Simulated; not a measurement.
# Hf2Fe, PBE +U with spin-orbit coupling: a self-consistent calculation at fixed positions

Program: an electronic-structure code (development build), plane waves with its own PAW datasets. The cell is a known structure type with other elements put in, then strained and with its atoms displaced. It was generated, and needn't be a real material.

## Input

Lengths are in Å, energies in eV and positions fractional. Keys for the starting density, mixing and convergence are left out.

```yaml
crystal:
  lattice:
    - [-0.00439, 3.098839, -0.002444]
    - [3.093668, -0.00439, -0.001588]
    - [1.547492, 1.551615, -5.5546]
  atoms:
    - { symbol: Hf, position: [0.362678, 0.390798, 0.290256] }
    - { symbol: Hf, position: [0.574708, 0.755054, 0.698739] }
    - { symbol: Fe, position: [0.964982, 0.053196, 0.999654], spin: 4, spin_axis: [0.25916, 0.25985, -0.93022] }
kpoints:
  mp_grid: { grid: [6, 6, 3], shift: [0.5, 0.0, 0.0] }
magnetization:
  noncollinear: true
  spin_orbit: true
scf:
  occupations: { method: fermi_dirac, width: 0.1003 }
hamiltonian:
  pseudopotentials: { kind: paw_fr }
  xc: pbe
  hubbard:
    projectors: all-electron-ortho-atomic
    sites: [{ species: Fe, l: d, u_eff: 4.7 }]
basis:
  ecutwfc: 420
```

## Result

- Free energy: -35957.7862 eV per cell, -11985.9287 eV per atom (its zero depends on the PAW datasets)
- Energy extrapolated to zero smearing: -35957.7464 eV per cell
- Valence electrons: 68
- k-points at the start of the run: 108
- Spin: spinor wavefunctions
- Total spin moment of the cell: about (-1.3, 0.9, -1.8) μB

Electrons near each atom are the smooth valence density's integral over a sphere (radii in Å: Hf 1.40, Fe 1.40). The spheres may overlap, only waves up to 11 Å⁻¹ are summed, and the values aren't ionic charges. The spin moments are the program's own, under a smooth weight round each atom that overlaps its neighbours', so an atom can show some of a neighbour's spin and they needn't add up to the total.

| Atom | Electrons | Spin moment (x, y, z), μB |
|---|---|---|
| Hf 1 | 24.17 | 0.03, -0.03, 0.04 |
| Hf 2 | 24.15 | 0.03, -0.02, 0.04 |
| Fe 3 | 15.86 | -1.29, 0.97, -1.78 |

Eigenvalues of the Hubbard occupation matrices (spin and orbital together):

- Fe 3 3d: 0.07 0.12 0.14 0.84 0.86 0.92 0.93 0.95 0.95 0.97

Long-wave Fourier components of the smooth valence density, as its integral over the cell times exp(-iG·r), in electrons:

| h k l | d, Å | Re | Im |
|---|---|---|---|
| 0 0 1 | 5.553 | 1.44 | -0.42 |
| 1 0 1 | 2.986 | -1.29 | -0.41 |
| 1 0 0 | 2.984 | -15.6 | -2.83 |
| 0 1 1 | 2.981 | -13.1 | 7.04 |
| 0 1 0 | 2.979 | -2.02 | 2.58 |
| 0 0 2 | 2.776 | -16.6 | -1.86 |
| 1 0 2 | 2.378 | 37.4 | 9.76 |
| 0 1 2 | 2.375 | 31.7 | -12.4 |
| 1 0 -1 | 2.374 | 32.8 | 5.91 |
| 0 1 -1 | 2.373 | 34.5 | -16.8 |
| 1 -1 0 | 2.192 | 26.7 | 19.3 |
| 1 1 1 | 2.186 | 35.1 | -7.02 |
| 1 -1 1 | 2.039 | -5.96 | -6.39 |
| 1 -1 -1 | 2.039 | 11.1 | 7.23 |

This state isn't known to be the ground state.
